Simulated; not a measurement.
# FeF6Rb2Na, r2SCAN +U: a self-consistent calculation at fixed positions

Program: an electronic-structure code (development build), plane waves with its own PAW datasets. The cell matches entry 1518172 of the Crystallography Open Database, at 1.021 times its volume per atom.

## Input

Lengths are in Å, energies in eV and positions fractional. Keys for the starting density, mixing and convergence are left out.

```yaml
crystal:
  lattice:
    - [0.0, 4.26085, 4.26085]
    - [4.26085, 0.0, 4.26085]
    - [4.26085, 4.26085, 0.0]
  atoms:
    - { symbol: Fe, position: [0.0, 0.0, 0.0] }
    - { symbol: F, position: [0.7716, 0.2284, 0.2284] }
    - { symbol: F, position: [0.2284, 0.7716, 0.2284] }
    - { symbol: F, position: [0.2284, 0.7716, 0.7716] }
    - { symbol: F, position: [0.7716, 0.2284, 0.7716] }
    - { symbol: F, position: [0.2284, 0.2284, 0.7716] }
    - { symbol: F, position: [0.7716, 0.7716, 0.2284] }
    - { symbol: Rb, position: [0.25, 0.25, 0.25] }
    - { symbol: Rb, position: [0.75, 0.75, 0.75] }
    - { symbol: Na, position: [0.5, 0.5, 0.5] }
kpoints:
  mp_grid: { grid: [4, 4, 4], shift: [0.0, 0.0, 0.0] }
magnetization:
  spin_polarized: true
  magnetic_field: 6.68
scf:
  occupations: { method: fermi_dirac, width: 0.1242 }
hamiltonian:
  pseudopotentials: { kind: paw }
  xc: r2scan
  hubbard:
    projectors: all-electron-ortho-atomic
    sites: [{ species: Fe, l: d, u_eff: 2.32 }]
basis:
  ecutwfc: 500
```

## Result

- Free energy: -17400.5133 eV per cell, -1740.0513 eV per atom (its zero depends on the PAW datasets)
- Energy extrapolated to zero smearing: -17400.5133 eV per cell
- Valence electrons: 85
- k-points at the start of the run: 36 (the crystal's symmetry wasn't imposed)
- Spin: collinear
- Total spin moment of the cell: about 5.0 μB

Electrons near each atom are the smooth valence density's integral over a sphere (radii in Å: Fe 1.40, F 0.96, Rb 1.40, Na 1.40). The spheres may overlap, only waves up to 11 Å⁻¹ are summed, and the values aren't ionic charges. The spin moments are the program's own, from other spheres that don't overlap.

| Atom | Electrons | Spin moment, μB |
|---|---|---|
| Fe 1 | 15.88 | 4.09 |
| F 2 | 6.75 | 0.09 |
| F 3 | 6.75 | 0.09 |
| F 4 | 6.75 | 0.09 |
| F 5 | 6.75 | 0.09 |
| F 6 | 6.75 | 0.09 |
| F 7 | 6.75 | 0.09 |
| Rb 8 | 7.46 | 0.00 |
| Rb 9 | 7.46 | 0.00 |
| Na 10 | 8.38 | 0.00 |

Eigenvalues of the Hubbard occupation matrices (spin up; spin down):

- Fe 1 3d: 0.99 0.99 0.99 0.99 0.99; 0.08 0.08 0.08 0.21 0.21

Long-wave Fourier components of the smooth valence density, as its integral over the cell times exp(-iG·r), in electrons:

| h k l | d, Å | Re | Im |
|---|---|---|---|
| 0 0 1 | 4.920 | 11.0 | 0.00 |
| 0 1 0 | 4.920 | 11.0 | 0.00 |
| 1 0 0 | 4.920 | 11.0 | 0.00 |
| 1 1 1 | 4.920 | 11.0 | 0.00 |
| 0 1 1 | 4.261 | 21.7 | 0.00 |
| 1 0 1 | 4.261 | 21.7 | 0.00 |
| 1 1 0 | 4.261 | 21.7 | 0.00 |
| 1 2 1 | 3.013 | 15.8 | 0.00 |
| 2 1 1 | 3.013 | 15.8 | 0.00 |
| 0 1 -1 | 3.013 | 15.8 | 0.00 |
| 1 0 -1 | 3.013 | 15.8 | 0.00 |
| 1 1 2 | 3.013 | 15.8 | 0.00 |
| 1 -1 0 | 3.013 | 15.8 | 0.00 |
| 0 1 2 | 2.569 | 2.60 | 0.00 |

This state isn't known to be the ground state.
